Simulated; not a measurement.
# P2PdIn2, r2SCAN: a self-consistent calculation at fixed positions

Program: an electronic-structure code (development build), plane waves with its own PAW datasets. The cell is a known structure type with other elements put in, at an estimated volume. It was generated, and needn't be a real material.

## Input

Lengths are in Å, energies in eV and positions fractional. Keys for the starting density, mixing and convergence are left out.

```yaml
crystal:
  lattice:
    - [0.0, 4.129426, 0.0]
    - [4.129426, 0.0, 0.0]
    - [2.064713, 2.064713, -5.700615]
  atoms:
    - { symbol: P, position: [0.375, 0.375, 0.25] }
    - { symbol: P, position: [0.625, 0.625, 0.75] }
    - { symbol: Pd, position: [0.0, 0.0, 0.0] }
    - { symbol: In, position: [0.75, 0.25, 0.5] }
    - { symbol: In, position: [0.25, 0.75, 0.5] }
kpoints:
  mp_grid: { grid: [5, 5, 3], shift: [0.5, 0.5, 0.0] }
magnetization:
  spin_polarized: false
scf:
  occupations: { method: fermi_dirac, width: 0.0527 }
  lower_state_search: "off"
hamiltonian:
  pseudopotentials: { kind: paw }
  xc: r2scan
basis:
  ecutwfc: 500
```

## Result

- Free energy: -19724.4742 eV per cell, -3944.8948 eV per atom (its zero depends on the PAW datasets)
- Energy extrapolated to zero smearing: -19724.4636 eV per cell
- Valence electrons: 54
- k-points at the start of the run: 24
- Spin: not polarised

Electrons near each atom are the smooth valence density's integral over a sphere (radii in Å: P 1.39, Pd 1.40, In 1.40). The spheres may overlap, only waves up to 11 Å⁻¹ are summed, and the values aren't ionic charges.

| Atom | Electrons |
|---|---|
| P 1 | 4.68 |
| P 2 | 4.68 |
| Pd 3 | 17.02 |
| In 4 | 11.78 |
| In 5 | 11.78 |

Long-wave Fourier components of the smooth valence density, as its integral over the cell times exp(-iG·r), in electrons:

| h k l | d, Å | Re | Im |
|---|---|---|---|
| 0 0 1 | 5.701 | -5.82 | 0.00 |
| 0 1 0 | 3.883 | 9.91 | 0.00 |
| 0 1 1 | 3.883 | 9.92 | 0.00 |
| 1 0 0 | 3.883 | 9.91 | 0.00 |
| 1 0 1 | 3.883 | 9.92 | 0.00 |
| 1 1 1 | 2.920 | 0.19 | 0.00 |
| 1 -1 0 | 2.920 | 0.20 | 0.00 |
| 0 0 2 | 2.850 | 22.6 | 0.00 |
| 0 1 2 | 2.796 | 13.3 | 0.00 |
| 0 1 -1 | 2.796 | 13.4 | 0.00 |
| 1 0 2 | 2.796 | 13.3 | 0.00 |
| 1 0 -1 | 2.796 | 13.4 | 0.00 |
| 1 1 0 | 2.599 | 23.5 | 0.00 |
| 1 1 2 | 2.599 | 23.4 | 0.00 |

This state isn't known to be the ground state.
